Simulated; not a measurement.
# NBiSr3, HSE06: a self-consistent calculation at fixed positions

Program: an electronic-structure code (development build), plane waves with its own PAW datasets. The cell is a known structure type with other elements put in, then strained and with its atoms displaced. It was generated, and needn't be a real material.

## Input

Lengths are in Å, energies in eV and positions fractional. Keys for the starting density, mixing and convergence are left out.

```yaml
crystal:
  lattice:
    - [5.206023, -0.009691, -0.001702]
    - [-0.009691, 5.206435, 0.006479]
    - [-0.001702, 0.006479, 5.233177]
  atoms:
    - { symbol: "N", position: [0.52258, 0.511973, 0.514466] }
    - { symbol: Bi, position: [0.942951, 0.032073, 0.032197] }
    - { symbol: Sr, position: [0.983764, 0.474867, 0.54898] }
    - { symbol: Sr, position: [0.459137, 0.960306, 0.498129] }
    - { symbol: Sr, position: [0.514361, 0.488002, 0.964895] }
kpoints:
  mp_grid: { grid: [2, 2, 2], shift: [0, 0, 0] }
magnetization:
  spin_polarized: false
scf:
  occupations: { method: fermi_dirac }
hamiltonian:
  pseudopotentials: { kind: paw }
  xc: hse06
basis:
  ecutwfc: 420
```

## Result

The hybrid ran on the mesh above. Its free energy and density were then corrected to a 4×4×4 mesh, by adding the change that a PBE run showed between the two meshes.

- Free energy: -23428.4762 eV per cell, -4685.6952 eV per atom (its zero depends on the PAW datasets)
- Valence electrons: 50
- k-points at the start of the run: 8
- Spin: not polarised

Electrons near each atom are the smooth valence density's integral over a sphere (radii in Å: N 1.02, Bi 1.40, Sr 1.40). The spheres may overlap, only waves up to 11 Å⁻¹ are summed, and the values aren't ionic charges.

| Atom | Electrons |
|---|---|
| N 1 | 4.77 |
| Bi 2 | 12.99 |
| Sr 3 | 8.11 |
| Sr 4 | 8.12 |
| Sr 5 | 8.14 |

Long-wave Fourier components of the smooth valence density, as its integral over the cell times exp(-iG·r), in electrons:

| h k l | d, Å | Re | Im |
|---|---|---|---|
| 0 0 1 | 5.233 | -0.11 | 1.74 |
| 0 1 0 | 5.206 | -0.42 | -1.97 |
| 1 0 0 | 5.206 | -0.57 | 4.48 |
| 0 1 1 | 3.696 | 7.78 | -8.52 |
| 1 0 -1 | 3.692 | 7.35 | 5.80 |
| 1 0 1 | 3.690 | 7.98 | 2.49 |
| 1 -1 0 | 3.688 | 6.68 | 4.20 |
| 0 1 -1 | 3.686 | 7.83 | 2.11 |
| 1 1 0 | 3.675 | 8.92 | -3.72 |
| 1 -1 -1 | 3.018 | 15.7 | 4.77 |
| 1 -1 1 | 3.012 | 17.5 | 2.01 |
| 1 1 1 | 3.009 | 17.8 | 3.76 |
| 1 1 -1 | 3.005 | 16.4 | 6.84 |
| 0 0 2 | 2.617 | 19.7 | -3.76 |

This state isn't known to be the ground state.
